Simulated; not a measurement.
# BPGa2H6, PBE: a self-consistent calculation at fixed positions

Program: an electronic-structure code (development build), plane waves with its own PAW datasets. The cell is a stack of two films. It was generated, and needn't be a real material.

## Input

Lengths are in Å, energies in eV and positions fractional. Keys for the starting density, mixing and convergence are left out.

```yaml
crystal:
  lattice:
    - [3.74002, -0.008917, -0.036235]
    - [-0.827888, 3.455283, 0.004749]
    - [-0.076357, -0.007144, 7.672658]
  atoms:
    - { symbol: B, position: [0.580456, 0.122166, 0.091204] }
    - { symbol: P, position: [0.239526, 0.495813, 0.16323] }
    - { symbol: Ga, position: [0.316378, 0.519251, 0.738673] }
    - { symbol: Ga, position: [0.772363, 0.937078, 0.374282] }
    - { symbol: H, position: [0.26717, 0.944657, 0.907679] }
    - { symbol: H, position: [0.986909, 0.47583, 0.373146] }
    - { symbol: H, position: [0.309909, 0.02076, 0.549866] }
    - { symbol: H, position: [0.49308, 0.477662, 0.388797] }
    - { symbol: H, position: [0.811221, 0.244614, 0.741763] }
    - { symbol: H, position: [0.810226, 0.796968, 0.722425] }
kpoints:
  mp_grid: { grid: [5, 5, 3], shift: [0.5, 0.0, 0.5] }
magnetization:
  spin_polarized: false
scf:
  occupations: { method: fermi_dirac }
  lower_state_search: "off"
hamiltonian:
  pseudopotentials: { kind: paw }
  xc: pbe
basis:
  ecutwfc: 420
```

## Result

- Free energy: -8564.7668 eV per cell, -856.4767 eV per atom (its zero depends on the PAW datasets)
- Energy extrapolated to zero smearing: -8564.7229 eV per cell
- Valence electrons: 40
- k-points at the start of the run: 38
- Spin: not polarised

Electrons near each atom are the smooth valence density's integral over a sphere (radii in Å: B 1.15, P 1.39, Ga 1.40, H 0.66). The spheres may overlap, only waves up to 11 Å⁻¹ are summed, and the values aren't ionic charges.

| Atom | Electrons |
|---|---|
| B 1 | 2.38 |
| P 2 | 4.39 |
| Ga 3 | 11.77 |
| Ga 4 | 12.00 |
| H 5 | 0.55 |
| H 6 | 0.62 |
| H 7 | 0.56 |
| H 8 | 0.62 |
| H 9 | 0.55 |
| H 10 | 0.56 |

Long-wave Fourier components of the smooth valence density, as its integral over the cell times exp(-iG·r), in electrons:

| h k l | d, Å | Re | Im |
|---|---|---|---|
| 0 0 1 | 7.671 | -6.65 | -0.18 |
| 0 0 2 | 3.836 | -11.0 | 6.15 |
| 1 0 0 | 3.635 | -3.72 | -0.78 |
| 0 1 0 | 3.453 | -1.52 | 3.65 |
| 1 0 -1 | 3.310 | -14.7 | -2.71 |
| 1 0 1 | 3.260 | 11.7 | -10.3 |
| 0 1 -1 | 3.151 | -5.32 | 9.38 |
| 0 1 1 | 3.147 | -4.01 | -15.5 |
| 1 -1 0 | 2.862 | 5.48 | 16.2 |
| 1 -1 -1 | 2.694 | -2.60 | -5.03 |
| 1 -1 1 | 2.670 | -5.96 | -5.26 |
| 1 0 -2 | 2.664 | 12.0 | 4.18 |
| 1 0 2 | 2.613 | -7.31 | 8.82 |
| 0 1 -2 | 2.569 | 12.9 | -9.31 |

This state isn't known to be the ground state.
